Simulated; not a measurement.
# Pb8Mo6Sr, r2SCAN: a self-consistent calculation at fixed positions

Program: an electronic-structure code (development build), plane waves with its own PAW datasets. The cell is disordered. It was generated, and needn't be a real material.

## Input

Lengths are in Å, energies in eV and positions fractional. Keys for the starting density, mixing and convergence are left out.

```yaml
crystal:
  lattice:
    - [4.72864, 4.478944, -1.722228]
    - [-6.579064, 2.874246, 1.443823]
    - [0.283952, -0.584498, 8.582978]
  atoms:
    - { symbol: Pb, position: [0.291262, 0.661013, 0.409246] }
    - { symbol: Pb, position: [0.401826, 0.32898, 0.755372] }
    - { symbol: Pb, position: [0.644333, 0.169841, 0.545413] }
    - { symbol: Pb, position: [0.970769, 0.207902, 0.856666] }
    - { symbol: Pb, position: [0.750398, 0.694353, 0.07487] }
    - { symbol: Pb, position: [0.82382, 0.367838, 0.259951] }
    - { symbol: Pb, position: [0.099904, 0.894284, 0.921059] }
    - { symbol: Pb, position: [0.315496, 0.634811, 0.093437] }
    - { symbol: Mo, position: [0.249925, 0.290651, 0.314376] }
    - { symbol: Mo, position: [0.663304, 0.80803, 0.714081] }
    - { symbol: Mo, position: [0.821616, 0.968063, 0.316006] }
    - { symbol: Mo, position: [0.562648, 0.011468, 0.943737] }
    - { symbol: Mo, position: [0.690461, 0.577178, 0.47353] }
    - { symbol: Mo, position: [0.400173, 0.020528, 0.223112] }
    - { symbol: Sr, position: [0.151787, 0.625539, 0.716873] }
kpoints:
  mp_grid: { grid: [3, 3, 2], shift: [0.5, 0.0, 0.0] }
magnetization:
  spin_polarized: false
scf:
  occupations: { method: fermi_dirac }
  lower_state_search: "off"
hamiltonian:
  pseudopotentials: { kind: paw }
  xc: r2scan
basis:
  ecutwfc: 500
```

## Result

- Free energy: -128711.2227 eV per cell, -8580.7482 eV per atom (its zero depends on the PAW datasets)
- Energy extrapolated to zero smearing: -128711.0212 eV per cell
- Valence electrons: 206
- k-points at the start of the run: 10
- Spin: not polarised

Electrons near each atom are the smooth valence density's integral over a sphere (radii in Å: Pb 1.40, Mo 1.40, Sr 1.40). The spheres may overlap, only waves up to 11 Å⁻¹ are summed, and the values aren't ionic charges.

| Atom | Electrons |
|---|---|
| Pb 1 | 12.32 |
| Pb 2 | 12.04 |
| Pb 3 | 12.21 |
| Pb 4 | 12.30 |
| Pb 5 | 12.25 |
| Pb 6 | 12.21 |
| Pb 7 | 12.42 |
| Pb 8 | 12.31 |
| Mo 9 | 12.41 |
| Mo 10 | 12.44 |
| Mo 11 | 12.34 |
| Mo 12 | 12.48 |
| Mo 13 | 12.45 |
| Mo 14 | 12.55 |
| Sr 15 | 8.25 |

Long-wave Fourier components of the smooth valence density, as its integral over the cell times exp(-iG·r), in electrons:

| h k l | d, Å | Re | Im |
|---|---|---|---|
| 0 0 1 | 8.268 | 4.32 | -12.8 |
| 0 1 0 | 6.643 | 7.18 | 7.45 |
| 1 0 0 | 5.931 | -19.6 | 9.00 |
| 1 -1 0 | 5.703 | -2.68 | 16.0 |
| 1 0 -1 | 5.491 | 12.7 | -12.4 |
| 1 -1 -1 | 5.385 | 1.65 | -8.33 |
| 0 1 1 | 5.250 | 19.4 | 15.8 |
| 0 1 -1 | 5.111 | 19.0 | 5.89 |
| 1 0 1 | 4.346 | 7.56 | -9.52 |
| 1 -1 1 | 4.216 | -2.65 | 6.97 |
| 0 0 2 | 4.134 | -15.4 | 20.5 |
| 1 0 -2 | 3.859 | -15.2 | -6.49 |
| 1 -1 -2 | 3.850 | -0.10 | -16.8 |
| 1 1 0 | 3.742 | -4.93 | 9.23 |

This state isn't known to be the ground state.
